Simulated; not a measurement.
# Nb4Pt4Si4, PBE: a self-consistent calculation at fixed positions

Program: an electronic-structure code (development build), plane waves with its own PAW datasets. The cell matches entry 1522281 of the Crystallography Open Database, at 1.003 times its volume per atom.

## Input

Lengths are in Å, energies in eV and positions fractional. Keys for the starting density, mixing and convergence are left out.

```yaml
crystal:
  lattice:
    - [6.417147, 0.0, 0.0]
    - [0.0, 3.82066, 0.0]
    - [0.0, 0.0, 7.363053]
  atoms:
    - { symbol: Nb, position: [0.0264, 0.25, 0.1687] }
    - { symbol: Nb, position: [0.4736, 0.75, 0.6687] }
    - { symbol: Nb, position: [0.5264, 0.25, 0.3313] }
    - { symbol: Nb, position: [0.9736, 0.75, 0.8313] }
    - { symbol: Pt, position: [0.1506, 0.25, 0.5637] }
    - { symbol: Pt, position: [0.3494, 0.75, 0.0637] }
    - { symbol: Pt, position: [0.6506, 0.25, 0.9363] }
    - { symbol: Pt, position: [0.8494, 0.75, 0.4363] }
    - { symbol: Si, position: [0.7706, 0.25, 0.6308] }
    - { symbol: Si, position: [0.7294, 0.75, 0.1308] }
    - { symbol: Si, position: [0.2706, 0.25, 0.8692] }
    - { symbol: Si, position: [0.2294, 0.75, 0.3692] }
kpoints:
  mp_grid: { grid: [3, 5, 3], shift: [0.5, 0.5, 0.5] }
magnetization:
  spin_polarized: false
scf:
  occupations: { method: fermi_dirac }
  lower_state_search: "off"
hamiltonian:
  pseudopotentials: { kind: paw }
  xc: pbe
basis:
  ecutwfc: 420
```

## Result

- Free energy: -70854.0955 eV per cell, -5904.5080 eV per atom (its zero depends on the PAW datasets)
- Energy extrapolated to zero smearing: -70853.9732 eV per cell
- Valence electrons: 140
- k-points at the start of the run: 12
- Spin: not polarised

Electrons near each atom are the smooth valence density's integral over a sphere (radii in Å: Nb 1.40, Pt 1.40, Si 1.40). The spheres may overlap, only waves up to 11 Å⁻¹ are summed, and the values aren't ionic charges.

| Atom | Electrons |
|---|---|
| Nb 1 | 11.35 |
| Nb 2 | 11.35 |
| Nb 3 | 11.35 |
| Nb 4 | 11.35 |
| Pt 5 | 17.38 |
| Pt 6 | 17.38 |
| Pt 7 | 17.38 |
| Pt 8 | 17.38 |
| Si 9 | 4.10 |
| Si 10 | 4.10 |
| Si 11 | 4.10 |
| Si 12 | 4.10 |

Long-wave Fourier components of the smooth valence density, as its integral over the cell times exp(-iG·r), in electrons:

| h k l | d, Å | Re | Im |
|---|---|---|---|
| 1 0 1 | 4.838 | -13.2 | 0.00 |
| 1 0 -1 | 4.838 | -13.2 | 0.00 |
| 0 0 2 | 3.682 | 17.8 | 0.00 |
| 0 1 1 | 3.391 | -3.71 | 0.00 |
| 0 1 -1 | 3.391 | 3.71 | 0.00 |
| 2 0 0 | 3.209 | 7.84 | 0.00 |
| 1 0 2 | 3.193 | -25.7 | 0.00 |
| 1 0 -2 | 3.193 | 25.7 | 0.00 |
| 1 1 1 | 2.998 | 27.2 | 0.00 |
| 1 1 -1 | 2.998 | 27.2 | 0.00 |
| 1 -1 1 | 2.998 | -27.2 | 0.00 |
| 1 -1 -1 | 2.998 | -27.2 | 0.00 |
| 2 0 1 | 2.941 | 7.49 | 0.00 |
| 2 0 -1 | 2.941 | -7.49 | 0.00 |

This state isn't known to be the ground state.
